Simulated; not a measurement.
# O2Tl2F2Ca2, a composed functional: a self-consistent calculation at fixed positions

Program: an electronic-structure code (development build), plane waves with its own PAW datasets. The cell is a known structure type with other elements put in, at an estimated volume. It was generated, and needn't be a real material.

## Input

Lengths are in Å, energies in eV and positions fractional. Keys for the starting density, mixing and convergence are left out.

```yaml
crystal:
  lattice:
    - [2.639913, 2.639913, 0.0]
    - [2.639913, -2.639913, 0.0]
    - [0.0, 0.0, -13.386725]
  atoms:
    - { symbol: O, position: [0.25, 0.25, 0.0] }
    - { symbol: O, position: [0.75, 0.75, 0.0] }
    - { symbol: Tl, position: [0.25, 0.75, 0.9051] }
    - { symbol: Tl, position: [0.75, 0.25, 0.0949] }
    - { symbol: F, position: [0.25, 0.25, 0.5] }
    - { symbol: F, position: [0.75, 0.75, 0.5] }
    - { symbol: Ca, position: [0.25, 0.75, 0.5994] }
    - { symbol: Ca, position: [0.75, 0.25, 0.4006] }
kpoints:
  mp_grid: { grid: [3, 3, 1], shift: [0, 0, 0] }
magnetization:
  spin_polarized: false
scf:
  occupations: { method: fermi_dirac, width: 0.0647 }
hamiltonian:
  pseudopotentials: { kind: paw }
  xc: { exchange: pbe, correlation: pbe, exx: { coeff: 0.13 } }
basis:
  ecutwfc: 420
```

## Result

The hybrid ran on the mesh above. Its free energy and density were then corrected to a 5×5×2 mesh, by adding the change that a PBE run showed between the two meshes.

- Free energy: -29275.6003 eV per cell, -3659.4500 eV per atom (its zero depends on the PAW datasets)
- Valence electrons: 72
- k-points at the start of the run: 3
- Spin: not polarised

Electrons near each atom are the smooth valence density's integral over a sphere (radii in Å: O 0.95, Tl 1.40, F 0.96, Ca 1.40). The spheres may overlap, only waves up to 11 Å⁻¹ are summed, and the values aren't ionic charges.

| Atom | Electrons |
|---|---|
| O 1 | 5.62 |
| O 2 | 5.62 |
| Tl 3 | 11.27 |
| Tl 4 | 11.27 |
| F 5 | 6.78 |
| F 6 | 6.78 |
| Ca 7 | 8.44 |
| Ca 8 | 8.44 |

Long-wave Fourier components of the smooth valence density, as its integral over the cell times exp(-iG·r), in electrons:

| h k l | d, Å | Re | Im |
|---|---|---|---|
| 0 0 1 | 13.387 | 3.39 | 0.00 |
| 0 0 2 | 6.693 | 38.3 | 0.00 |
| 0 0 3 | 4.462 | -2.02 | 0.00 |
| 0 1 1 | 3.596 | -16.6 | 0.00 |
| 0 1 -1 | 3.596 | 16.6 | 0.00 |
| 1 0 1 | 3.596 | 16.6 | 0.00 |
| 1 0 -1 | 3.596 | -16.6 | 0.00 |
| 0 0 4 | 3.347 | 0.58 | 0.00 |
| 0 1 2 | 3.260 | -2.73 | 0.00 |
| 0 1 -2 | 3.260 | 2.73 | 0.00 |
| 1 0 2 | 3.260 | 2.73 | 0.00 |
| 1 0 -2 | 3.260 | -2.73 | 0.00 |
| 0 1 3 | 2.863 | -23.1 | 0.00 |
| 0 1 -3 | 2.863 | 23.1 | 0.00 |

This state isn't known to be the ground state.
